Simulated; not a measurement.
# BaZrO3, PBE with spin-orbit coupling: a self-consistent calculation at fixed positions

Program: an electronic-structure code (development build), plane waves with its own PAW datasets. The cell is a known structure type with other elements put in, at an estimated volume. It was generated, and needn't be a real material.

## Input

Lengths are in Å, energies in eV and positions fractional. Keys for the starting density, mixing and convergence are left out.

```yaml
crystal:
  lattice:
    - [4.272145, 0.0, 0.0]
    - [0.0, 4.272145, 0.0]
    - [0.0, 0.0, 4.272145]
  atoms:
    - { symbol: Ba, position: [0.0, 0.0, 0.0] }
    - { symbol: Zr, position: [0.5, 0.5, 0.5] }
    - { symbol: O, position: [0.5, 0.5, 0.0] }
    - { symbol: O, position: [0.0, 0.5, 0.5] }
    - { symbol: O, position: [0.5, 0.0, 0.5] }
kpoints:
  mp_grid: { grid: [4, 4, 4], shift: [0.0, 0.0, 0.0] }
magnetization:
  noncollinear: true
  spin_orbit: true
scf:
  occupations: { method: fermi_dirac }
hamiltonian:
  pseudopotentials: { kind: paw_fr }
  xc: pbe
basis:
  ecutwfc: 420
```

## Result

- Free energy: -11850.2693 eV per cell, -2370.0539 eV per atom (its zero depends on the PAW datasets)
- Energy extrapolated to zero smearing: -11850.2693 eV per cell
- Valence electrons: 40
- k-points at the start of the run: 10
- Spin: spinor wavefunctions, with every site's spin moment under 0.01 μB

Electrons near each atom are the smooth valence density's integral over a sphere (radii in Å: Ba 1.40, Zr 1.40, O 0.95). The spheres may overlap, only waves up to 11 Å⁻¹ are summed, and the values aren't ionic charges.

| Atom | Electrons |
|---|---|
| Ba 1 | 7.35 |
| Zr 2 | 10.26 |
| O 3 | 5.69 |
| O 4 | 5.69 |
| O 5 | 5.69 |

Long-wave Fourier components of the smooth valence density, as its integral over the cell times exp(-iG·r), in electrons:

| h k l | d, Å | Re | Im |
|---|---|---|---|
| 0 0 1 | 4.272 | -7.73 | 0.00 |
| 0 1 0 | 4.272 | -7.73 | 0.00 |
| 1 0 0 | 4.272 | -7.73 | 0.00 |
| 0 1 1 | 3.021 | 4.78 | 0.00 |
| 0 1 -1 | 3.021 | 4.78 | 0.00 |
| 1 0 1 | 3.021 | 4.78 | 0.00 |
| 1 0 -1 | 3.021 | 4.78 | 0.00 |
| 1 1 0 | 3.021 | 4.78 | 0.00 |
| 1 -1 0 | 3.021 | 4.78 | 0.00 |
| 1 1 1 | 2.466 | 9.31 | 0.00 |
| 1 1 -1 | 2.466 | 9.31 | 0.00 |
| 1 -1 1 | 2.466 | 9.31 | 0.00 |
| 1 -1 -1 | 2.466 | 9.31 | 0.00 |
| 0 0 2 | 2.136 | 14.9 | 0.00 |

This state isn't known to be the ground state.
